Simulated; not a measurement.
# ONCH5, r2SCAN: a self-consistent calculation at fixed positions

Program: an electronic-structure code (development build), plane waves with its own PAW datasets. The system is an isolated atom, molecule or cluster in a periodic box.

## Input

Lengths are in Å, energies in eV and positions fractional. Keys for the starting density, mixing and convergence are left out.

```yaml
crystal:
  lattice:
    - [13.201444, 0.0, 0.0]
    - [0.0, 14.194393, 0.0]
    - [0.0, 0.0, 13.83117]
  atoms:
    - { symbol: O, position: [0.52567298, 0.603698895, 0.466406138] }
    - { symbol: "N", position: [0.461760402, 0.531408545, 0.498877887] }
    - { symbol: C, position: [0.527334252, 0.453293642, 0.53297459] }
    - { symbol: H, position: [0.556044053, 0.580340152, 0.406708444] }
    - { symbol: H, position: [0.426108975, 0.510518538, 0.441682461] }
    - { symbol: H, position: [0.573891025, 0.433190743, 0.477159691] }
    - { symbol: H, position: [0.567079119, 0.477307917, 0.593291556] }
    - { symbol: H, position: [0.476799375, 0.396301105, 0.552312585] }
kpoints:
  mp_grid: { grid: [1, 1, 1], shift: [0.0, 0.0, 0.0] }
magnetization:
  spin_polarized: false
scf:
  occupations: { method: methfessel_paxton, width: 0.0422 }
  lower_state_search: "off"
hamiltonian:
  pseudopotentials: { kind: paw }
  xc: r2scan
basis:
  ecutwfc: 500
```

## Result

- Free energy: -1283.0521 eV per cell, -160.3815 eV per atom (its zero depends on the PAW datasets)
- Energy extrapolated to zero smearing: -1283.0521 eV per cell
- Valence electrons: 20
- k-points at the start of the run: 1
- Spin: not polarised

Electrons near each atom are the smooth valence density's integral over a sphere (radii in Å: O 0.95, N 1.02, C 1.06, H 0.66). The spheres may overlap, only waves up to 11 Å⁻¹ are summed, and the values aren't ionic charges.

| Atom | Electrons |
|---|---|
| O 1 | 5.97 |
| N 2 | 5.57 |
| C 3 | 4.82 |
| H 4 | 1.05 |
| H 5 | 1.09 |
| H 6 | 0.97 |
| H 7 | 0.94 |
| H 8 | 0.89 |

Long-wave Fourier components of the smooth valence density, as its integral over the cell times exp(-iG·r), in electrons:

| h k l | d, Å | Re | Im |
|---|---|---|---|
| 0 1 0 | 14.194 | -17.7 | 2.99 |
| 0 0 1 | 13.831 | -19.0 | -0.50 |
| 1 0 0 | 13.201 | -18.9 | 0.99 |
| 0 1 1 | 9.906 | 18.2 | -2.62 |
| 0 1 -1 | 9.906 | 15.4 | -3.15 |
| 1 1 0 | 9.667 | 16.6 | -3.62 |
| 1 -1 0 | 9.667 | 16.8 | 2.18 |
| 1 0 1 | 9.550 | 18.0 | -0.39 |
| 1 0 -1 | 9.550 | 18.0 | -1.34 |
| 1 1 1 | 7.923 | -17.0 | 3.35 |
| 1 1 -1 | 7.923 | -14.5 | 3.46 |
| 1 -1 1 | 7.923 | -14.5 | -2.64 |
| 1 -1 -1 | 7.923 | -17.4 | -1.73 |
| 0 2 0 | 7.097 | 11.8 | -4.46 |

This state isn't known to be the ground state.
